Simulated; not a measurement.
# Fe2Li2As2, r2SCAN: a self-consistent calculation at fixed positions

Program: an electronic-structure code (development build), plane waves with its own PAW datasets. The cell matches entry 9008326 of the Crystallography Open Database, at 0.996 times its volume per atom.

## Input

Lengths are in Å, energies in eV and positions fractional. Keys for the starting density, mixing and convergence are left out.

```yaml
crystal:
  lattice:
    - [3.771156, 0.0, 0.0]
    - [0.0, 3.771156, 0.0]
    - [0.0, 0.0, 6.340856]
  atoms:
    - { symbol: Fe, position: [0.0, 0.0, 0.0] }
    - { symbol: Fe, position: [0.5, 0.5, 0.0] }
    - { symbol: Li, position: [0.5, 0.0, 0.76] }
    - { symbol: Li, position: [0.0, 0.5, 0.24] }
    - { symbol: As, position: [0.5, 0.0, 0.24] }
    - { symbol: As, position: [0.0, 0.5, 0.76] }
kpoints:
  mp_grid: { grid: [5, 5, 3], shift: [0.5, 0.5, 0.5] }
magnetization:
  spin_polarized: false
scf:
  occupations: { method: gaussian, width: 0.0128 }
  lower_state_search: "off"
hamiltonian:
  pseudopotentials: { kind: paw }
  xc: r2scan
basis:
  ecutwfc: 500
```

## Result

- Free energy: -19111.8670 eV per cell, -3185.3112 eV per atom (its zero depends on the PAW datasets)
- Energy extrapolated to zero smearing: -19111.8664 eV per cell
- Valence electrons: 68
- k-points at the start of the run: 12
- Spin: not polarised

Electrons near each atom are the smooth valence density's integral over a sphere (radii in Å: Fe 1.40, Li 1.40, As 1.40). The spheres may overlap, only waves up to 11 Å⁻¹ are summed, and the values aren't ionic charges.

| Atom | Electrons |
|---|---|
| Fe 1 | 16.10 |
| Fe 2 | 16.10 |
| Li 3 | 3.18 |
| Li 4 | 3.18 |
| As 5 | 14.31 |
| As 6 | 14.31 |

Long-wave Fourier components of the smooth valence density, as its integral over the cell times exp(-iG·r), in electrons:

| h k l | d, Å | Re | Im |
|---|---|---|---|
| 0 0 1 | 6.341 | 31.6 | 0.00 |
| 0 1 1 | 3.241 | 0.00 | -17.2 |
| 0 1 -1 | 3.241 | 0.00 | 17.2 |
| 1 0 1 | 3.241 | 0.00 | 17.2 |
| 1 0 -1 | 3.241 | 0.00 | -17.2 |
| 0 0 2 | 3.170 | -0.81 | 0.00 |
| 1 1 0 | 2.667 | -0.65 | 0.00 |
| 1 -1 0 | 2.667 | -0.65 | 0.00 |
| 1 1 1 | 2.458 | 18.7 | 0.00 |
| 1 1 -1 | 2.458 | 18.7 | 0.00 |
| 1 -1 1 | 2.458 | 18.7 | 0.00 |
| 1 -1 -1 | 2.458 | 18.7 | 0.00 |
| 0 1 2 | 2.427 | 0.00 | -1.61 |
| 0 1 -2 | 2.427 | 0.00 | 1.61 |

This state isn't known to be the ground state.
